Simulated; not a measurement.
# Rb4H4O4, r2SCAN: a self-consistent calculation at fixed positions

Program: an electronic-structure code (development build), plane waves with its own PAW datasets. The cell is a known structure type with other elements put in, then strained and with its atoms displaced. It was generated, and needn't be a real material.

## Input

Lengths are in Å, energies in eV and positions fractional. Keys for the starting density, mixing and convergence are left out.

```yaml
crystal:
  lattice:
    - [6.00819, -0.022212, -0.148542]
    - [-0.014833, 4.120443, 0.096599]
    - [-2.91667, 0.187516, 7.824746]
  atoms:
    - { symbol: Rb, position: [0.754719, 0.260728, 0.055062] }
    - { symbol: Rb, position: [0.73334, 0.749165, 0.435716] }
    - { symbol: Rb, position: [0.229727, 0.735333, 0.936756] }
    - { symbol: Rb, position: [0.267281, 0.244193, 0.569521] }
    - { symbol: H, position: [0.324146, 0.114548, 0.240095] }
    - { symbol: H, position: [0.192683, 0.635021, 0.265152] }
    - { symbol: H, position: [0.715359, 0.868016, 0.773431] }
    - { symbol: H, position: [0.811824, 0.378477, 0.73624] }
    - { symbol: O, position: [0.443633, 0.268399, 0.208916] }
    - { symbol: O, position: [0.065706, 0.774763, 0.282958] }
    - { symbol: O, position: [0.55245, 0.738105, 0.792692] }
    - { symbol: O, position: [0.946875, 0.230826, 0.715219] }
kpoints:
  mp_grid: { grid: [3, 5, 3], shift: [0.0, 0.0, 0.0] }
magnetization:
  spin_polarized: false
scf:
  occupations: { method: tetrahedron }
  lower_state_search: "off"
hamiltonian:
  pseudopotentials: { kind: paw }
  xc: r2scan
basis:
  ecutwfc: 500
```

## Result

- Free energy: -15455.2422 eV per cell, -1287.9369 eV per atom (its zero depends on the PAW datasets)
- Valence electrons: 64
- k-points at the start of the run: 23
- Spin: not polarised

Electrons near each atom are the smooth valence density's integral over a sphere (radii in Å: Rb 1.40, H 0.66, O 0.95). The spheres may overlap, only waves up to 11 Å⁻¹ are summed, and the values aren't ionic charges.

| Atom | Electrons |
|---|---|
| Rb 1 | 7.51 |
| Rb 2 | 7.49 |
| Rb 3 | 7.51 |
| Rb 4 | 7.50 |
| H 5 | 0.88 |
| H 6 | 0.95 |
| H 7 | 0.69 |
| H 8 | 0.82 |
| O 9 | 5.74 |
| O 10 | 5.76 |
| O 11 | 5.65 |
| O 12 | 5.70 |

Long-wave Fourier components of the smooth valence density, as the integral over the cell of the density times exp(-iG·r), in electrons:

| h k l | d, Å | Re | Im |
|---|---|---|---|
| 0 0 1 | 7.744 | 0.92 | 0.54 |
| 1 0 -1 | 5.628 | -2.66 | -0.32 |
| 1 0 0 | 5.578 | -0.47 | -0.45 |
| 0 1 0 | 4.117 | -0.24 | 0.05 |
| 1 0 -2 | 3.942 | 0.43 | 0.98 |
| 1 0 1 | 3.891 | -4.04 | 0.62 |
| 0 0 2 | 3.872 | -5.84 | 0.26 |
| 0 1 1 | 3.707 | -0.70 | -0.08 |
| 0 1 -1 | 3.568 | -1.80 | -0.01 |
| 1 -1 -1 | 3.361 | 2.38 | -0.10 |
| 1 1 0 | 3.328 | 1.70 | 0.24 |
| 1 -1 0 | 3.297 | 1.13 | -0.52 |
| 1 1 -1 | 3.286 | -1.85 | 1.31 |
| 2 0 -1 | 3.005 | 1.00 | -0.85 |

This state isn't known to be the ground state.
